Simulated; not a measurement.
# Ga4Sc2, r2SCAN with spin-orbit coupling: a self-consistent calculation at fixed positions

Program: an electronic-structure code (development build), plane waves with its own PAW datasets. The cell matches entry 1522720 of the Crystallography Open Database, at 0.999 times its volume per atom.

## Input

Lengths are in Å, energies in eV and positions fractional. Keys for the starting density, mixing and convergence are left out.

```yaml
crystal:
  lattice:
    - [0.0, 4.09687, 0.0]
    - [6.653165, -2.048435, 0.0]
    - [0.0, 0.0, -4.24083]
  atoms:
    - { symbol: Ga, position: [0.2, 0.4, 0.5] }
    - { symbol: Ga, position: [0.8, 0.6, 0.5] }
    - { symbol: Sc, position: [0.36, 0.72, 0.0] }
    - { symbol: Sc, position: [0.64, 0.28, 0.0] }
    - { symbol: Ga, position: [0.5, 0.0, 0.5] }
    - { symbol: Ga, position: [0.0, 0.0, 0.0] }
kpoints:
  mp_grid: { grid: [5, 3, 4], shift: [0.5, 0.5, 0.5] }
magnetization:
  noncollinear: true
  spin_orbit: true
scf:
  occupations: { method: gaussian, width: 0.0155 }
hamiltonian:
  pseudopotentials: { kind: paw_fr }
  xc: r2scan
basis:
  ecutwfc: 500
```

## Result

- Free energy: -19433.8558 eV per cell, -3238.9760 eV per atom (its zero depends on the PAW datasets)
- Energy extrapolated to zero smearing: -19433.8552 eV per cell
- Valence electrons: 74
- k-points at the start of the run: 16
- Spin: spinor wavefunctions, with every site's spin moment under 0.01 μB

Electrons near each atom are the smooth valence density's integral over a sphere (radii in Å: Ga 1.40, Sc 1.40). The spheres may overlap, only waves up to 11 Å⁻¹ are summed, and the values aren't ionic charges.

| Atom | Electrons |
|---|---|
| Ga 1 | 12.15 |
| Ga 2 | 12.15 |
| Sc 3 | 9.49 |
| Sc 4 | 9.49 |
| Ga 5 | 11.97 |
| Ga 6 | 12.03 |

Long-wave Fourier components of the smooth valence density, as its integral over the cell times exp(-iG·r), in electrons:

| h k l | d, Å | Re | Im |
|---|---|---|---|
| 0 1 0 | 6.653 | 0.94 | 0.00 |
| 0 0 1 | 4.241 | -5.18 | 0.00 |
| 1 0 0 | 3.916 | -3.39 | 0.00 |
| 1 -1 0 | 3.916 | -3.40 | 0.00 |
| 0 1 1 | 3.576 | 13.4 | 0.00 |
| 0 1 -1 | 3.576 | 13.4 | 0.00 |
| 0 2 0 | 3.327 | 12.4 | 0.00 |
| 1 1 0 | 3.010 | -3.82 | 0.00 |
| 1 -2 0 | 3.010 | -3.85 | 0.00 |
| 1 0 1 | 2.877 | 4.56 | 0.00 |
| 1 0 -1 | 2.877 | 4.56 | 0.00 |
| 1 -1 1 | 2.877 | 4.57 | 0.00 |
| 1 -1 -1 | 2.877 | 4.57 | 0.00 |
| 0 2 1 | 2.617 | -15.4 | 0.00 |

This state isn't known to be the ground state.
